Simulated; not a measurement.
# Zn2P2Ca, a composed functional: a self-consistent calculation at fixed positions

Program: an electronic-structure code (development build), plane waves with its own PAW datasets. The cell matches entry 7221217 of the Crystallography Open Database, at 0.980 times its volume per atom.

## Input

Lengths are in Å, energies in eV and positions fractional. Keys for the starting density, mixing and convergence are left out.

```yaml
crystal:
  lattice:
    - [4.01124642, 0.0, 0.0]
    - [-2.00562321, 3.47384073, 0.0]
    - [0.0, 0.0, 6.79070841]
  atoms:
    - { symbol: Zn, position: [0.3333, 0.6667, 0.6318] }
    - { symbol: Zn, position: [0.6667, 0.3333, 0.3682] }
    - { symbol: P, position: [0.3333, 0.6667, 0.2606] }
    - { symbol: P, position: [0.6667, 0.3333, 0.7394] }
    - { symbol: Ca, position: [0.0, 0.0, 0.0] }
kpoints:
  mp_grid: { grid: [5, 5, 3], shift: [0.0, 0.0, 0.0] }
magnetization:
  spin_polarized: false
scf:
  occupations: { method: fermi_dirac }
  lower_state_search: "off"
hamiltonian:
  pseudopotentials: { kind: paw }
  xc: { exchange: { rpw86: 0.13, pbe: 0.87 }, correlation: pbe }
basis:
  ecutwfc: 420
```

## Result

- Free energy: -9983.2952 eV per cell, -1996.6590 eV per atom (its zero depends on the PAW datasets)
- Energy extrapolated to zero smearing: -9983.2946 eV per cell
- Valence electrons: 44
- k-points at the start of the run: 24
- Spin: not polarised

Electrons near each atom are the smooth valence density's integral over a sphere (radii in Å: Zn 1.40, P 1.39, Ca 1.40). The spheres may overlap, only waves up to 11 Å⁻¹ are summed, and the values aren't ionic charges.

| Atom | Electrons |
|---|---|
| Zn 1 | 11.34 |
| Zn 2 | 11.34 |
| P 3 | 4.68 |
| P 4 | 4.68 |
| Ca 5 | 8.48 |

Long-wave Fourier components of the smooth valence density, as its integral over the cell times exp(-iG·r), in electrons:

| h k l | d, Å | Re | Im |
|---|---|---|---|
| 0 0 1 | 6.791 | -6.83 | 0.00 |
| 1 -1 0 | 3.474 | -5.23 | 0.00 |
| 0 1 0 | 3.474 | -5.21 | 0.00 |
| 1 0 0 | 3.474 | -5.21 | 0.00 |
| 1 -1 1 | 3.093 | 4.12 | 0.00 |
| 1 -1 -1 | 3.093 | 19.2 | 0.00 |
| 0 1 1 | 3.093 | 4.11 | 0.00 |
| 0 1 -1 | 3.093 | 19.2 | 0.00 |
| 1 0 1 | 3.093 | 19.2 | 0.00 |
| 1 0 -1 | 3.093 | 4.11 | 0.00 |
| 1 -1 2 | 2.428 | 18.8 | 0.00 |
| 1 -1 -2 | 2.428 | -6.34 | 0.00 |
| 0 1 2 | 2.428 | 18.8 | 0.00 |
| 0 1 -2 | 2.428 | -6.35 | 0.00 |

This state isn't known to be the ground state.
